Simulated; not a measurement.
# LiBi2F6Ga, PBE: a self-consistent calculation at fixed positions

Program: an electronic-structure code (development build), plane waves with its own PAW datasets. The cell is a known structure type with other elements put in, then strained and with its atoms displaced. It was generated, and needn't be a real material.

## Input

Lengths are in Å, energies in eV and positions fractional. Keys for the starting density, mixing and convergence are left out.

```yaml
crystal:
  lattice:
    - [2.975151, 5.441695, 0.034697]
    - [-2.962274, 5.434261, 0.125884]
    - [-0.074216, 0.075457, 4.714317]
  atoms:
    - { symbol: Li, position: [0.057467, 0.977444, 0.488191] }
    - { symbol: Bi, position: [0.331235, 0.333338, 0.303512] }
    - { symbol: Bi, position: [0.617932, 0.688423, 0.696281] }
    - { symbol: F, position: [0.138235, 0.108742, 0.757668] }
    - { symbol: F, position: [0.761488, 0.118392, 0.785244] }
    - { symbol: F, position: [0.172095, 0.68775, 0.728887] }
    - { symbol: F, position: [0.257077, 0.873287, 0.22461] }
    - { symbol: F, position: [0.893197, 0.839616, 0.216432] }
    - { symbol: F, position: [0.888396, 0.250954, 0.260402] }
    - { symbol: Ga, position: [0.007751, 0.022513, 0.977761] }
kpoints:
  mp_grid: { grid: [4, 4, 4], shift: [0.5, 0.5, 0.5] }
magnetization:
  spin_polarized: false
scf:
  occupations: { method: fermi_dirac }
  lower_state_search: "off"
hamiltonian:
  pseudopotentials: { kind: paw }
  xc: pbe
basis:
  ecutwfc: 420
```

## Result

- Free energy: -33628.3713 eV per cell, -3362.8371 eV per atom (its zero depends on the PAW datasets)
- Energy extrapolated to zero smearing: -33628.2952 eV per cell
- Valence electrons: 88
- k-points at the start of the run: 32
- Spin: not polarised

Electrons near each atom are the smooth valence density's integral over a sphere (radii in Å: Li 1.40, Bi 1.40, F 0.96, Ga 1.40). The spheres may overlap, only waves up to 11 Å⁻¹ are summed, and the values aren't ionic charges.

| Atom | Electrons |
|---|---|
| Li 1 | 6.04 |
| Bi 2 | 12.47 |
| Bi 3 | 12.50 |
| F 4 | 6.97 |
| F 5 | 6.90 |
| F 6 | 6.69 |
| F 7 | 6.85 |
| F 8 | 6.71 |
| F 9 | 6.78 |
| Ga 10 | 16.17 |

Long-wave Fourier components of the smooth valence density, as its integral over the cell times exp(-iG·r), in electrons:

| h k l | d, Å | Re | Im |
|---|---|---|---|
| 1 1 0 | 5.436 | 20.3 | -3.81 |
| 1 0 0 | 5.216 | 16.5 | -6.06 |
| 0 1 0 | 5.203 | 18.5 | 0.67 |
| 0 0 1 | 4.711 | 3.79 | 1.26 |
| 1 1 1 | 3.616 | 21.0 | 3.28 |
| 0 1 1 | 3.567 | 3.00 | 0.20 |
| 1 0 -1 | 3.518 | 19.6 | 4.97 |
| 1 1 -1 | 3.507 | 0.84 | -3.72 |
| 1 0 1 | 3.475 | 4.23 | -0.56 |
| 0 1 -1 | 3.421 | 21.9 | -3.10 |
| 2 1 0 | 3.097 | 20.9 | -0.34 |
| 1 2 0 | 3.089 | 19.5 | -6.66 |
| 1 -1 0 | 2.968 | 19.4 | 4.77 |
| 2 2 0 | 2.718 | -11.3 | -6.87 |

This state isn't known to be the ground state.
